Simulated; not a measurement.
# N6CdPt, a composed functional: a self-consistent calculation at fixed positions

Program: an electronic-structure code (development build), plane waves with its own PAW datasets. The cell is a known structure type with other elements put in, then strained and with its atoms displaced. It was generated, and needn't be a real material.

## Input

Lengths are in Å, energies in eV and positions fractional. Keys for the starting density, mixing and convergence are left out.

```yaml
crystal:
  lattice:
    - [5.0546, -0.031461, 0.018293]
    - [-2.554546, 4.398327, 0.004185]
    - [-2.51911, 1.491131, 4.725231]
  atoms:
    - { symbol: "N", position: [0.257887, 0.095795, 0.736564] }
    - { symbol: "N", position: [0.922772, 0.441074, 0.735099] }
    - { symbol: "N", position: [0.626919, 0.781099, 0.696317] }
    - { symbol: "N", position: [0.738021, 0.916715, 0.239629] }
    - { symbol: "N", position: [0.059544, 0.565943, 0.273812] }
    - { symbol: "N", position: [0.377425, 0.214125, 0.256173] }
    - { symbol: Cd, position: [0.50778, 0.49165, 0.532931] }
    - { symbol: Pt, position: [0.027025, 0.038296, 0.054375] }
kpoints:
  mp_grid: { grid: [4, 4, 4], shift: [0.5, 0.5, 0.5] }
magnetization:
  spin_polarized: false
scf:
  occupations: { method: fermi_dirac }
  lower_state_search: "off"
hamiltonian:
  pseudopotentials: { kind: paw }
  xc:
    exchange: { pbe: { weight: 1.0, kappa: 1.283, mu: 0.1367 } }
    correlation: pbe
basis:
  ecutwfc: 420
```

## Result

- Free energy: -22832.3966 eV per cell, -2854.0496 eV per atom (its zero depends on the PAW datasets)
- Energy extrapolated to zero smearing: -22832.2747 eV per cell
- Valence electrons: 68
- k-points at the start of the run: 32
- Spin: not polarised

Electrons near each atom are the smooth valence density's integral over a sphere (radii in Å: N 1.02, Cd 1.40, Pt 1.40). The spheres may overlap, only waves up to 11 Å⁻¹ are summed, and the values aren't ionic charges.

| Atom | Electrons |
|---|---|
| N 1 | 4.44 |
| N 2 | 4.46 |
| N 3 | 4.55 |
| N 4 | 4.62 |
| N 5 | 4.31 |
| N 6 | 4.99 |
| Cd 7 | 19.98 |
| Pt 8 | 17.82 |

Long-wave Fourier components of the smooth valence density, as its integral over the cell times exp(-iG·r), in electrons:

| h k l | d, Å | Re | Im |
|---|---|---|---|
| 0 0 1 | 4.730 | -5.55 | -1.53 |
| 1 -1 -1 | 4.201 | -4.24 | 2.87 |
| 0 1 0 | 4.180 | -1.77 | -4.07 |
| 1 0 0 | 4.174 | -1.56 | -0.99 |
| 1 -1 0 | 3.746 | 27.5 | -1.15 |
| 0 1 1 | 3.739 | 25.4 | -10.5 |
| 1 0 -1 | 3.696 | 27.8 | 4.07 |
| 1 0 1 | 2.763 | 20.2 | -8.02 |
| 1 -1 -2 | 2.758 | 17.4 | 13.2 |
| 0 1 -1 | 2.749 | 22.5 | 3.91 |
| 1 -2 -1 | 2.543 | 10.8 | 6.27 |
| 2 -1 -1 | 2.527 | 16.1 | 2.59 |
| 1 1 0 | 2.516 | 8.33 | -3.60 |
| 1 -1 1 | 2.389 | -2.09 | 1.08 |

This state isn't known to be the ground state.
